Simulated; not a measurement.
# Cd3Nb, PBE: a self-consistent calculation at fixed positions

Program: an electronic-structure code (development build), plane waves with its own PAW datasets. The cell is a known structure type with other elements put in, at an estimated volume. It was generated, and needn't be a real material.

## Input

Lengths are in Å, energies in eV and positions fractional. Keys for the starting density, mixing and convergence are left out.

```yaml
crystal:
  lattice:
    - [4.350807, 0.0, 0.0]
    - [0.0, 4.350807, 0.0]
    - [0.0, 0.0, 4.244281]
  atoms:
    - { symbol: Cd, position: [0.0, 0.5, 0.5] }
    - { symbol: Cd, position: [0.5, 0.0, 0.5] }
    - { symbol: Cd, position: [0.5, 0.5, 0.0] }
    - { symbol: Nb, position: [0.0, 0.0, 0.0] }
kpoints:
  mp_grid: { grid: [4, 4, 4], shift: [0.5, 0.5, 0.5] }
magnetization:
  spin_polarized: false
scf:
  occupations: { method: fermi_dirac }
  lower_state_search: "off"
hamiltonian:
  pseudopotentials: { kind: paw }
  xc: pbe
basis:
  ecutwfc: 420
```

## Result

- Free energy: -29315.1169 eV per cell, -7328.7792 eV per atom (its zero depends on the PAW datasets)
- Energy extrapolated to zero smearing: -29315.0821 eV per cell
- Valence electrons: 73
- k-points at the start of the run: 6
- Spin: not polarised

Electrons near each atom are the smooth valence density's integral over a sphere (radii in Å: Cd 1.40, Nb 1.40). The spheres may overlap, only waves up to 11 Å⁻¹ are summed, and the values aren't ionic charges.

| Atom | Electrons |
|---|---|
| Cd 1 | 18.86 |
| Cd 2 | 18.86 |
| Cd 3 | 18.85 |
| Nb 4 | 11.09 |

Long-wave Fourier components of the smooth valence density, as its integral over the cell times exp(-iG·r), in electrons:

| h k l | d, Å | Re | Im |
|---|---|---|---|
| 0 1 0 | 4.351 | -6.98 | 0.00 |
| 1 0 0 | 4.351 | -6.98 | 0.00 |
| 0 0 1 | 4.244 | -6.99 | 0.00 |
| 1 1 0 | 3.076 | -6.83 | 0.00 |
| 1 -1 0 | 3.076 | -6.83 | 0.00 |
| 0 1 1 | 3.038 | -6.82 | 0.00 |
| 0 1 -1 | 3.038 | -6.82 | 0.00 |
| 1 0 1 | 3.038 | -6.82 | 0.00 |
| 1 0 -1 | 3.038 | -6.82 | 0.00 |
| 1 1 1 | 2.491 | 40.1 | 0.00 |
| 1 1 -1 | 2.491 | 40.1 | 0.00 |
| 1 -1 1 | 2.491 | 40.1 | 0.00 |
| 1 -1 -1 | 2.491 | 40.1 | 0.00 |
| 0 2 0 | 2.175 | 34.8 | 0.00 |

This state isn't known to be the ground state.
